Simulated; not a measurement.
# AgCd2Au, PBE: a self-consistent calculation at fixed positions

Program: an electronic-structure code (development build), plane waves with its own PAW datasets. The cell is strained, with displaced atoms. It was generated, and needn't be a real material.

## Input

Lengths are in Å, energies in eV and positions fractional. Keys for the starting density, mixing and convergence are left out.

```yaml
crystal:
  lattice:
    - [-0.05572, 3.27016, 3.44267]
    - [3.509207, 0.009333, 3.377617]
    - [3.552347, 3.248247, -0.033807]
  atoms:
    - { symbol: Ag, position: [0.99286, 0.968305, 0.99316] }
    - { symbol: Cd, position: [0.266647, 0.226381, 0.27444] }
    - { symbol: Cd, position: [0.760212, 0.780562, 0.716176] }
    - { symbol: Au, position: [0.498285, 0.491906, 0.501281] }
kpoints:
  mp_grid: { grid: [5, 5, 5], shift: [0.5, 0.5, 0.5] }
magnetization:
  spin_polarized: false
scf:
  occupations: { method: fermi_dirac }
  lower_state_search: "off"
hamiltonian:
  pseudopotentials: { kind: paw }
  xc: pbe
basis:
  ecutwfc: 420
```

## Result

- Free energy: -37249.1677 eV per cell, -9312.2919 eV per atom (its zero depends on the PAW datasets)
- Energy extrapolated to zero smearing: -37249.1499 eV per cell
- Valence electrons: 78
- k-points at the start of the run: 63
- Spin: not polarised

Electrons near each atom are the smooth valence density's integral over a sphere (radii in Å: Ag 1.40, Cd 1.40, Au 1.40). The spheres may overlap, only waves up to 11 Å⁻¹ are summed, and the values aren't ionic charges.

| Atom | Electrons |
|---|---|
| Ag 1 | 18.02 |
| Cd 2 | 18.73 |
| Cd 3 | 18.74 |
| Au 4 | 17.79 |

Long-wave Fourier components of the smooth valence density, as its integral over the cell times exp(-iG·r), in electrons:

| h k l | d, Å | Re | Im |
|---|---|---|---|
| 1 0 0 | 3.986 | -0.07 | 0.57 |
| 0 0 1 | 3.951 | -5.12 | 0.58 |
| 1 1 1 | 3.906 | 1.04 | 3.35 |
| 0 1 0 | 3.890 | 5.59 | 2.08 |
| 0 1 1 | 3.558 | -2.74 | 3.74 |
| 1 1 0 | 3.426 | -2.31 | 7.22 |
| 1 0 1 | 3.254 | -1.86 | 2.74 |
| 1 0 -1 | 2.503 | 43.4 | -2.42 |
| 1 2 1 | 2.434 | 41.0 | 3.68 |
| 1 -1 0 | 2.405 | 41.5 | -3.35 |
| 1 1 2 | 2.397 | 40.8 | 2.74 |
| 2 1 1 | 2.370 | 40.6 | 0.37 |
| 0 1 -1 | 2.349 | 39.6 | 1.05 |
| 1 -1 -1 | 2.140 | 1.27 | -1.57 |

This state isn't known to be the ground state.
